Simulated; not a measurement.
# Sr4Bi2, a composed functional: a self-consistent calculation at fixed positions

Program: an electronic-structure code (development build), plane waves with its own PAW datasets. The cell is strained, with displaced atoms. It was generated, and needn't be a real material.

## Input

Lengths are in Å, energies in eV and positions fractional. Keys for the starting density, mixing and convergence are left out.

```yaml
crystal:
  lattice:
    - [-0.02205, 4.888366, -0.052507]
    - [5.052335, -0.02205, 0.021788]
    - [2.476697, 2.525805, -9.088669]
  atoms:
    - { symbol: Sr, position: [0.50918, 0.023059, 0.017691] }
    - { symbol: Sr, position: [0.031898, 0.465175, 0.999862] }
    - { symbol: Sr, position: [0.279266, 0.326775, 0.348903] }
    - { symbol: Sr, position: [0.66579, 0.653038, 0.66345] }
    - { symbol: Bi, position: [0.12834, 0.125519, 0.697952] }
    - { symbol: Bi, position: [0.841053, 0.85938, 0.270983] }
kpoints:
  mp_grid: { grid: [3, 3, 1], shift: [0, 0, 0] }
magnetization:
  spin_polarized: false
scf:
  occupations: { method: fermi_dirac, width: 0.1398 }
hamiltonian:
  pseudopotentials: { kind: paw }
  xc:
    exchange: hjs_pbesol
    correlation: pbesol
    exx: { coeff: 0.259, omega: 0.266 }
basis:
  ecutwfc: 420
```

## Result

The hybrid ran on the mesh above. Its free energy and density were then corrected to a 4×4×2 mesh, by adding the change that a PBEsol run showed between the two meshes.

- Free energy: -38617.8312 eV per cell, -6436.3052 eV per atom (its zero depends on the PAW datasets)
- Valence electrons: 70
- k-points at the start of the run: 5
- Spin: not polarised

Electrons near each atom are the smooth valence density's integral over a sphere (radii in Å: Sr 1.40, Bi 1.40). The spheres may overlap, only waves up to 11 Å⁻¹ are summed, and the values aren't ionic charges.

| Atom | Electrons |
|---|---|
| Sr 1 | 8.07 |
| Sr 2 | 8.05 |
| Sr 3 | 8.00 |
| Sr 4 | 7.98 |
| Bi 5 | 12.99 |
| Bi 6 | 13.01 |

Long-wave Fourier components of the smooth valence density, as its integral over the cell times exp(-iG·r), in electrons:

| h k l | d, Å | Re | Im |
|---|---|---|---|
| 0 0 1 | 9.072 | 1.73 | -1.20 |
| 0 1 0 | 4.878 | 8.37 | -2.24 |
| 0 1 1 | 4.856 | 6.98 | -1.49 |
| 1 0 1 | 4.744 | 5.83 | 1.53 |
| 1 0 0 | 4.695 | 9.13 | -0.40 |
| 0 0 2 | 4.536 | -11.7 | -5.01 |
| 0 1 -1 | 3.893 | -5.93 | 0.65 |
| 0 1 2 | 3.861 | -6.89 | -8.06 |
| 1 0 2 | 3.841 | -5.72 | -3.60 |
| 1 0 -1 | 3.763 | -7.09 | 0.98 |
| 1 -1 0 | 3.528 | 19.0 | 3.81 |
| 1 1 1 | 3.497 | 18.1 | 8.01 |
| 1 -1 1 | 3.312 | -16.3 | 1.50 |
| 1 1 2 | 3.273 | -19.0 | -0.48 |

This state isn't known to be the ground state.
